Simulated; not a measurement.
# Ce2Ni10, PBE: a self-consistent calculation at fixed positions

Program: an electronic-structure code (development build), plane waves with its own PAW datasets. The cell matches entry 1524202 of the Crystallography Open Database, at 1.037 times its volume per atom.

## Input

Lengths are in Å, energies in eV and positions fractional. Keys for the starting density, mixing and convergence are left out.

```yaml
crystal:
  lattice:
    - [4.93856053, 0.0, 0.0]
    - [-2.46928026, 4.27692096, 0.0]
    - [0.0, 0.0, 8.08551373]
  atoms:
    - { symbol: Ce, position: [0.0, 0.0, 0.0], spin: 1.0 }
    - { symbol: Ce, position: [0.0, 0.0, 0.5], spin: 1.0 }
    - { symbol: Ni, position: [0.3333, 0.6667, 0.0], spin: 2.0 }
    - { symbol: Ni, position: [0.3333, 0.6667, 0.5], spin: 2.0 }
    - { symbol: Ni, position: [0.6666, 0.3333, 0.0], spin: 2.0 }
    - { symbol: Ni, position: [0.6666, 0.3333, 0.5], spin: 2.0 }
    - { symbol: Ni, position: [0.5, 0.0, 0.25], spin: 2.0 }
    - { symbol: Ni, position: [0.5, 0.0, 0.75], spin: 2.0 }
    - { symbol: Ni, position: [0.5, 0.5, 0.25], spin: 2.0 }
    - { symbol: Ni, position: [0.5, 0.5, 0.75], spin: 2.0 }
    - { symbol: Ni, position: [0.0, 0.5, 0.25], spin: 2.0 }
    - { symbol: Ni, position: [0.0, 0.5, 0.75], spin: 2.0 }
kpoints:
  mp_grid: { grid: [4, 4, 3], shift: [0.0, 0.0, 0.5] }
magnetization:
  spin_polarized: true
scf:
  occupations: { method: fermi_dirac }
hamiltonian:
  pseudopotentials: { kind: paw }
  xc: pbe
basis:
  ecutwfc: 420
```

## Result

- Free energy: -71552.6908 eV per cell, -5962.7242 eV per atom (its zero depends on the PAW datasets)
- Energy extrapolated to zero smearing: -71552.4190 eV per cell
- Valence electrons: 204
- k-points at the start of the run: 14
- Spin: collinear

Electrons near each atom are the smooth valence density's integral over a sphere (radii in Å: Ce 1.40, Ni 1.38). The spheres may overlap, only waves up to 11 Å⁻¹ are summed, and the values aren't ionic charges. The spin moments are the program's own, from other spheres that don't overlap.

| Atom | Electrons | Spin moment, μB |
|---|---|---|
| Ce 1 | 9.31 | -0.13 |
| Ce 2 | 9.31 | -0.13 |
| Ni 3 | 17.88 | 0.10 |
| Ni 4 | 17.88 | 0.10 |
| Ni 5 | 17.88 | 0.10 |
| Ni 6 | 17.88 | 0.10 |
| Ni 7 | 17.88 | 0.12 |
| Ni 8 | 17.88 | 0.12 |
| Ni 9 | 17.88 | 0.12 |
| Ni 10 | 17.88 | 0.12 |
| Ni 11 | 17.88 | 0.12 |
| Ni 12 | 17.88 | 0.12 |

Long-wave Fourier components of the smooth valence density, as its integral over the cell times exp(-iG·r), in electrons:

| h k l | d, Å | Re | Im |
|---|---|---|---|
| 0 1 0 | 4.277 | -47.7 | 0.00 |
| 1 0 0 | 4.277 | -47.8 | -0.01 |
| 1 -1 0 | 4.277 | -47.8 | -0.01 |
| 0 0 2 | 4.043 | -16.8 | 0.00 |
| 0 1 2 | 2.938 | 8.78 | 0.00 |
| 0 1 -2 | 2.938 | 8.78 | 0.00 |
| 1 0 2 | 2.938 | 8.77 | -0.01 |
| 1 0 -2 | 2.938 | 8.77 | -0.01 |
| 1 -1 2 | 2.938 | 8.77 | -0.01 |
| 1 -1 -2 | 2.938 | 8.77 | -0.01 |
| 1 1 0 | 2.469 | 30.2 | 0.02 |
| 1 -2 0 | 2.469 | 30.2 | 0.02 |
| 2 -1 0 | 2.469 | 30.2 | 0.03 |
| 0 2 0 | 2.139 | 47.8 | 0.00 |

This state isn't known to be the ground state. An open f shell has many self-consistent states, and a run often ends in a higher one.
